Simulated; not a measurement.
# Ba3Bi3Na3, PBE: a self-consistent calculation at fixed positions

Program: an electronic-structure code (development build), plane waves with its own PAW datasets. The cell is strained, with displaced atoms. It was generated, and needn't be a real material.

## Input

Lengths are in Å, energies in eV and positions fractional. Keys for the starting density, mixing and convergence are left out.

```yaml
crystal:
  lattice:
    - [4.397744, 7.606537, 0.021075]
    - [-4.379529, 7.59602, 0.00537]
    - [0.009307, 0.009048, 5.217015]
  atoms:
    - { symbol: Ba, position: [0.431856, 0.562571, 0.012471] }
    - { symbol: Ba, position: [0.588728, 0.989851, 0.02778] }
    - { symbol: Ba, position: [0.984503, 0.436083, 0.992962] }
    - { symbol: Bi, position: [0.003252, 0.981692, 0.02016] }
    - { symbol: Na, position: [0.240276, 0.025702, 0.501611] }
    - { symbol: Na, position: [0.958136, 0.795312, 0.527383] }
    - { symbol: Na, position: [0.783909, 0.238028, 0.4989] }
    - { symbol: Bi, position: [0.658621, 0.681248, 0.486127] }
    - { symbol: Bi, position: [0.329131, 0.343345, 0.490759] }
kpoints:
  mp_grid: { grid: [3, 3, 4], shift: [0.0, 0.0, 0.0] }
magnetization:
  spin_polarized: false
scf:
  occupations: { method: fermi_dirac }
  lower_state_search: "off"
hamiltonian:
  pseudopotentials: { kind: paw }
  xc: pbe
basis:
  ecutwfc: 420
```

## Result

- Free energy: -59504.2828 eV per cell, -6611.5870 eV per atom (its zero depends on the PAW datasets)
- Energy extrapolated to zero smearing: -59504.2754 eV per cell
- Valence electrons: 102
- k-points at the start of the run: 19
- Spin: not polarised

Electrons near each atom are the smooth valence density's integral over a sphere (radii in Å: Ba 1.40, Bi 1.40, Na 1.40). The spheres may overlap, only waves up to 11 Å⁻¹ are summed, and the values aren't ionic charges.

| Atom | Electrons |
|---|---|
| Ba 1 | 7.34 |
| Ba 2 | 7.35 |
| Ba 3 | 7.33 |
| Bi 4 | 12.91 |
| Na 5 | 8.25 |
| Na 6 | 8.28 |
| Na 7 | 8.25 |
| Bi 8 | 12.96 |
| Bi 9 | 12.92 |

Long-wave Fourier components of the smooth valence density, as the integral over the cell of the density times exp(-iG·r), in electrons:

| h k l | d, Å | Re | Im |
|---|---|---|---|
| 1 0 0 | 7.609 | 3.88 | 2.89 |
| 1 1 0 | 7.601 | 1.36 | 0.98 |
| 0 1 0 | 7.593 | 4.68 | 1.37 |
| 0 0 1 | 5.217 | -16.0 | -3.29 |
| 2 1 0 | 4.393 | 19.3 | 4.82 |
| 1 -1 0 | 4.389 | 25.0 | -1.40 |
| 1 2 0 | 4.384 | 16.1 | -3.95 |
| 1 0 1 | 4.312 | 8.78 | 1.75 |
| 1 1 1 | 4.308 | 9.85 | 1.44 |
| 0 1 -1 | 4.303 | 6.88 | 3.29 |
| 0 1 1 | 4.297 | 5.97 | 1.34 |
| 1 1 -1 | 4.294 | 11.3 | 2.20 |
| 1 0 -1 | 4.293 | 8.11 | -2.54 |
| 2 0 0 | 3.805 | 2.98 | 4.86 |

This state isn't known to be the ground state.
